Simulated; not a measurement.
# C8Sc6Rh2, a composed functional: a self-consistent calculation at fixed positions

Program: an electronic-structure code (development build), plane waves with its own PAW datasets. The cell is strained, with displaced atoms. It was generated, and needn't be a real material.

## Input

Lengths are in Å, energies in eV and positions fractional. Keys for the starting density, mixing and convergence are left out.

```yaml
crystal:
  lattice:
    - [5.767857, -0.050328, -0.109079]
    - [2.938995, -6.37325, -0.089959]
    - [1.702391, -0.045046, -5.25004]
  atoms:
    - { symbol: C, position: [0.292213, 0.262331, 0.930622] }
    - { symbol: C, position: [0.4616, 0.25518, 0.084076] }
    - { symbol: C, position: [0.720516, 0.747349, 0.068516] }
    - { symbol: C, position: [0.56083, 0.74156, 0.92246] }
    - { symbol: Sc, position: [0.319809, 0.36626, 0.492736] }
    - { symbol: Sc, position: [0.69641, 0.624511, 0.496948] }
    - { symbol: Sc, position: [0.760141, 0.999546, 0.76268] }
    - { symbol: Sc, position: [0.233257, 0.001538, 0.243674] }
    - { symbol: C, position: [0.049715, 0.739461, 0.422053] }
    - { symbol: C, position: [0.214732, 0.74628, 0.571023] }
    - { symbol: C, position: [0.961551, 0.258547, 0.568897] }
    - { symbol: C, position: [0.781468, 0.265931, 0.417191] }
    - { symbol: Rh, position: [0.260391, 0.001912, 0.736593] }
    - { symbol: Rh, position: [0.746115, 0.999099, 0.272287] }
    - { symbol: Sc, position: [0.195863, 0.615771, 0.995188] }
    - { symbol: Sc, position: [0.813356, 0.384076, 0.005346] }
kpoints:
  mp_grid: { grid: [4, 3, 4], shift: [0.0, 0.0, 0.0] }
magnetization:
  spin_polarized: false
scf:
  occupations: { method: fermi_dirac }
  lower_state_search: "off"
hamiltonian:
  pseudopotentials: { kind: paw }
  xc: { exchange: { rpbe: 0.31, pbe: 0.69 }, correlation: pbe }
basis:
  ecutwfc: 420
```

## Result

- Free energy: -27651.0940 eV per cell, -1728.1934 eV per atom (its zero depends on the PAW datasets)
- Energy extrapolated to zero smearing: -27651.0090 eV per cell
- Valence electrons: 132
- k-points at the start of the run: 26
- Spin: not polarised

Electrons near each atom are the smooth valence density's integral over a sphere (radii in Å: C 1.06, Sc 1.40, Rh 1.40). The spheres may overlap, only waves up to 11 Å⁻¹ are summed, and the values aren't ionic charges.

| Atom | Electrons |
|---|---|
| C 1 | 4.01 |
| C 2 | 4.05 |
| C 3 | 4.11 |
| C 4 | 4.08 |
| Sc 5 | 9.84 |
| Sc 6 | 9.78 |
| Sc 7 | 9.91 |
| Sc 8 | 9.91 |
| C 9 | 4.04 |
| C 10 | 4.02 |
| C 11 | 3.97 |
| C 12 | 3.99 |
| Rh 13 | 16.43 |
| Rh 14 | 16.50 |
| Sc 15 | 9.76 |
| Sc 16 | 9.79 |

Long-wave Fourier components of the smooth valence density, as its integral over the cell times exp(-iG·r), in electrons:

| h k l | d, Å | Re | Im |
|---|---|---|---|
| 0 1 0 | 6.347 | 20.7 | -0.55 |
| 0 0 1 | 5.217 | -2.16 | -1.04 |
| 1 1 0 | 5.034 | -1.54 | 0.39 |
| 1 0 0 | 4.987 | -0.10 | 0.50 |
| 1 1 1 | 4.346 | 13.7 | -1.21 |
| 1 0 1 | 4.289 | 13.9 | -0.98 |
| 0 1 1 | 4.052 | -3.63 | 0.83 |
| 0 1 -1 | 4.008 | -1.82 | -0.14 |
| 1 2 0 | 3.364 | 0.25 | 0.29 |
| 1 -1 0 | 3.322 | 1.08 | -1.02 |
| 0 2 0 | 3.174 | 16.7 | 0.28 |
| 1 1 -1 | 3.171 | -12.3 | 0.81 |
| 1 0 -1 | 3.169 | -12.3 | 0.48 |
| 1 2 1 | 3.144 | -6.76 | -1.54 |

This state isn't known to be the ground state.
